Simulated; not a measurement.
# Ru2Sn8Mg2, r2SCAN: a self-consistent calculation at fixed positions

Program: an electronic-structure code (development build), plane waves with its own PAW datasets. The cell is strained, with displaced atoms. It was generated, and needn't be a real material.

## Input

Lengths are in Å, energies in eV and positions fractional. Keys for the starting density, mixing and convergence are left out.

```yaml
crystal:
  lattice:
    - [0.175719, 6.872672, 0.113239]
    - [6.646903, 0.175719, -0.025697]
    - [3.432604, 3.430366, -5.717139]
  atoms:
    - { symbol: Ru, position: [0.236925, 0.243627, 0.50159] }
    - { symbol: Ru, position: [0.74848, 0.741679, 0.493136] }
    - { symbol: Sn, position: [0.711506, 0.52866, 0.273304] }
    - { symbol: Sn, position: [0.521275, 0.02255, 0.276342] }
    - { symbol: Sn, position: [0.021545, 0.200336, 0.283854] }
    - { symbol: Sn, position: [0.210598, 0.723665, 0.268582] }
    - { symbol: Sn, position: [0.796163, 0.306867, 0.71574] }
    - { symbol: Sn, position: [0.987056, 0.795134, 0.713298] }
    - { symbol: Sn, position: [0.47667, 0.986373, 0.715737] }
    - { symbol: Sn, position: [0.298376, 0.478957, 0.72656] }
    - { symbol: Mg, position: [0.983865, 0.999216, 0.012223] }
    - { symbol: Mg, position: [0.490907, 0.502733, 0.00837] }
kpoints:
  mp_grid: { grid: [3, 3, 3], shift: [0.5, 0.5, 0.5] }
magnetization:
  spin_polarized: false
scf:
  occupations: { method: fermi_dirac }
  lower_state_search: "off"
hamiltonian:
  pseudopotentials: { kind: paw }
  xc: r2scan
basis:
  ecutwfc: 500
```

## Result

- Free energy: -63944.9871 eV per cell, -5328.7489 eV per atom (its zero depends on the PAW datasets)
- Energy extrapolated to zero smearing: -63944.9451 eV per cell
- Valence electrons: 164
- k-points at the start of the run: 14
- Spin: not polarised

Electrons near each atom are the smooth valence density's integral over a sphere (radii in Å: Ru 1.40, Sn 1.40, Mg 1.40). The spheres may overlap, only waves up to 11 Å⁻¹ are summed, and the values aren't ionic charges.

| Atom | Electrons |
|---|---|
| Ru 1 | 15.13 |
| Ru 2 | 15.20 |
| Sn 3 | 12.27 |
| Sn 4 | 12.31 |
| Sn 5 | 12.29 |
| Sn 6 | 12.28 |
| Sn 7 | 12.30 |
| Sn 8 | 12.27 |
| Sn 9 | 12.27 |
| Sn 10 | 12.25 |
| Mg 11 | 9.02 |
| Mg 12 | 8.99 |

Long-wave Fourier components of the smooth valence density, as its integral over the cell times exp(-iG·r), in electrons:

| h k l | d, Å | Re | Im |
|---|---|---|---|
| 1 0 0 | 5.983 | 0.97 | -0.29 |
| 1 0 1 | 5.812 | -0.34 | -0.83 |
| 0 1 1 | 5.775 | 0.84 | -1.73 |
| 0 0 1 | 5.758 | -27.1 | -1.96 |
| 0 1 0 | 5.731 | 0.83 | 0.76 |
| 1 1 1 | 4.902 | 16.2 | 3.79 |
| 1 -1 0 | 4.652 | 16.6 | -1.36 |
| 1 1 0 | 3.764 | -3.86 | -2.71 |
| 1 1 2 | 3.701 | -2.55 | -3.16 |
| 1 -1 -1 | 3.671 | -3.87 | 3.63 |
| 1 -1 1 | 3.569 | -3.05 | 0.18 |
| 2 0 1 | 3.431 | 7.10 | 4.20 |
| 1 0 -1 | 3.399 | -2.72 | -0.12 |
| 0 1 2 | 3.336 | 0.38 | -0.92 |

This state isn't known to be the ground state.
